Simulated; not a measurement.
# VO3Ba, a composed functional: a self-consistent calculation at fixed positions

Program: an electronic-structure code (development build), plane waves with its own PAW datasets. The cell is a known structure type with other elements put in, at an estimated volume. It was generated, and needn't be a real material.

## Input

Lengths are in Å, energies in eV and positions fractional. Keys for the starting density, mixing and convergence are left out.

```yaml
crystal:
  lattice:
    - [4.009418, 0.0, 0.0]
    - [0.0, 4.009418, 0.0]
    - [0.0, 0.0, 4.009418]
  atoms:
    - { symbol: V, position: [0.5, 0.5, 0.5], spin: 2.0 }
    - { symbol: O, position: [0.5, 0.5, 0.0], spin: 0.0 }
    - { symbol: O, position: [0.0, 0.5, 0.5], spin: 0.0 }
    - { symbol: O, position: [0.5, 0.0, 0.5], spin: 0.0 }
    - { symbol: Ba, position: [0.0, 0.0, 0.0], spin: 0.0 }
kpoints:
  mp_grid: { grid: [5, 5, 5], shift: [0, 0, 0] }
magnetization:
  spin_polarized: true
scf:
  occupations: { method: fermi_dirac }
hamiltonian:
  pseudopotentials: { kind: paw }
  xc:
    exchange: pbe
    correlation: pbe
    exx: { coeff: 0.187, omega: 0.236 }
basis:
  ecutwfc: 420
```

## Result

- Free energy: -10572.0194 eV per cell, -2114.4039 eV per atom (its zero depends on the PAW datasets)
- Energy extrapolated to zero smearing: -10572.0039 eV per cell
- Valence electrons: 41
- k-points at the start of the run: 10
- Spin: collinear
- Total spin moment of the cell: about 1.0 μB

Electrons near each atom are the smooth valence density's integral over a sphere (radii in Å: V 1.40, O 0.95, Ba 1.40). The spheres may overlap, only waves up to 11 Å⁻¹ are summed, and the values aren't ionic charges. The spin moments are the program's own, from other spheres that don't overlap.

| Atom | Electrons | Spin moment, μB |
|---|---|---|
| V 1 | 12.71 | 0.94 |
| O 2 | 5.69 | -0.07 |
| O 3 | 5.69 | -0.07 |
| O 4 | 5.69 | -0.07 |
| Ba 5 | 7.42 | 0.00 |

Long-wave Fourier components of the smooth valence density, as its integral over the cell times exp(-iG·r), in electrons:

| h k l | d, Å | Re | Im |
|---|---|---|---|
| 0 0 1 | 4.009 | -9.54 | 0.00 |
| 0 1 0 | 4.009 | -9.54 | 0.00 |
| 1 0 0 | 4.009 | -9.54 | 0.00 |
| 0 1 1 | 2.835 | 6.51 | 0.00 |
| 0 1 -1 | 2.835 | 6.51 | 0.00 |
| 1 0 1 | 2.835 | 6.51 | 0.00 |
| 1 0 -1 | 2.835 | 6.51 | 0.00 |
| 1 1 0 | 2.835 | 6.51 | 0.00 |
| 1 -1 0 | 2.835 | 6.51 | 0.00 |
| 1 1 1 | 2.315 | 6.13 | 0.00 |
| 1 1 -1 | 2.315 | 6.13 | 0.00 |
| 1 -1 1 | 2.315 | 6.13 | 0.00 |
| 1 -1 -1 | 2.315 | 6.13 | 0.00 |
| 0 0 2 | 2.005 | 15.6 | 0.00 |

This state isn't known to be the ground state.
